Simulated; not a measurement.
# S4Ag4Tl4, a composed functional: a self-consistent calculation at fixed positions

Program: an electronic-structure code (development build), plane waves with its own PAW datasets. The cell is a known structure type with other elements put in, then strained and with its atoms displaced. It was generated, and needn't be a real material.

## Input

Lengths are in Å, energies in eV and positions fractional. Keys for the starting density, mixing and convergence are left out.

```yaml
crystal:
  lattice:
    - [7.531015, 0.164897, 0.121027]
    - [0.102294, 4.644577, 0.077919]
    - [0.140687, 0.146008, 8.632704]
  atoms:
    - { symbol: S, position: [0.31897, 0.252374, 0.104885] }
    - { symbol: S, position: [0.179708, 0.741901, 0.6026] }
    - { symbol: S, position: [0.821091, 0.254593, 0.394829] }
    - { symbol: S, position: [0.685836, 0.748452, 0.899592] }
    - { symbol: Ag, position: [0.666186, 0.23616, 0.084605] }
    - { symbol: Ag, position: [0.832676, 0.744981, 0.585524] }
    - { symbol: Ag, position: [0.170122, 0.250506, 0.411656] }
    - { symbol: Ag, position: [0.330695, 0.754345, 0.921305] }
    - { symbol: Tl, position: [0.502499, 0.246131, 0.678839] }
    - { symbol: Tl, position: [0.999659, 0.759197, 0.183916] }
    - { symbol: Tl, position: [0.99902, 0.255664, 0.825648] }
    - { symbol: Tl, position: [0.499308, 0.745011, 0.322652] }
kpoints:
  mp_grid: { grid: [3, 4, 2], shift: [0.5, 0.5, 0.5] }
magnetization:
  spin_polarized: false
scf:
  occupations: { method: fermi_dirac }
  lower_state_search: "off"
hamiltonian:
  pseudopotentials: { kind: paw }
  xc: { exchange: { pbe: 0.89, rpbe: 0.11 }, correlation: lda }
basis:
  ecutwfc: 420
```

## Result

- Free energy: -80425.2554 eV per cell, -6702.1046 eV per atom (its zero depends on the PAW datasets)
- Energy extrapolated to zero smearing: -80425.2531 eV per cell
- Valence electrons: 152
- k-points at the start of the run: 12
- Spin: not polarised

Electrons near each atom are the smooth valence density's integral over a sphere (radii in Å: S 1.32, Ag 1.40, Tl 1.40). The spheres may overlap, only waves up to 11 Å⁻¹ are summed, and the values aren't ionic charges.

| Atom | Electrons |
|---|---|
| S 1 | 5.22 |
| S 2 | 5.21 |
| S 3 | 5.21 |
| S 4 | 5.21 |
| Ag 5 | 17.92 |
| Ag 6 | 17.92 |
| Ag 7 | 17.92 |
| Ag 8 | 17.90 |
| Tl 9 | 11.18 |
| Tl 10 | 11.19 |
| Tl 11 | 11.18 |
| Tl 12 | 11.18 |

Long-wave Fourier components of the smooth valence density, as its integral over the cell times exp(-iG·r), in electrons:

| h k l | d, Å | Re | Im |
|---|---|---|---|
| 0 0 1 | 8.626 | 0.51 | -1.30 |
| 1 0 0 | 7.523 | 0.07 | -0.05 |
| 1 0 1 | 5.759 | -17.7 | -0.06 |
| 1 0 -1 | 5.584 | -15.4 | -0.44 |
| 0 1 0 | 4.639 | 0.95 | 0.04 |
| 0 0 2 | 4.313 | 11.5 | 0.44 |
| 0 1 1 | 4.143 | -5.53 | -1.38 |
| 0 1 -1 | 4.031 | 9.96 | 0.69 |
| 1 1 0 | 4.027 | -0.94 | 1.04 |
| 1 -1 0 | 3.875 | -0.90 | -0.03 |
| 1 0 2 | 3.793 | 30.3 | 0.55 |
| 2 0 0 | 3.761 | -5.71 | 0.08 |
| 1 1 1 | 3.714 | 32.8 | -0.56 |
| 1 0 -2 | 3.692 | -32.1 | -1.62 |

This state isn't known to be the ground state.
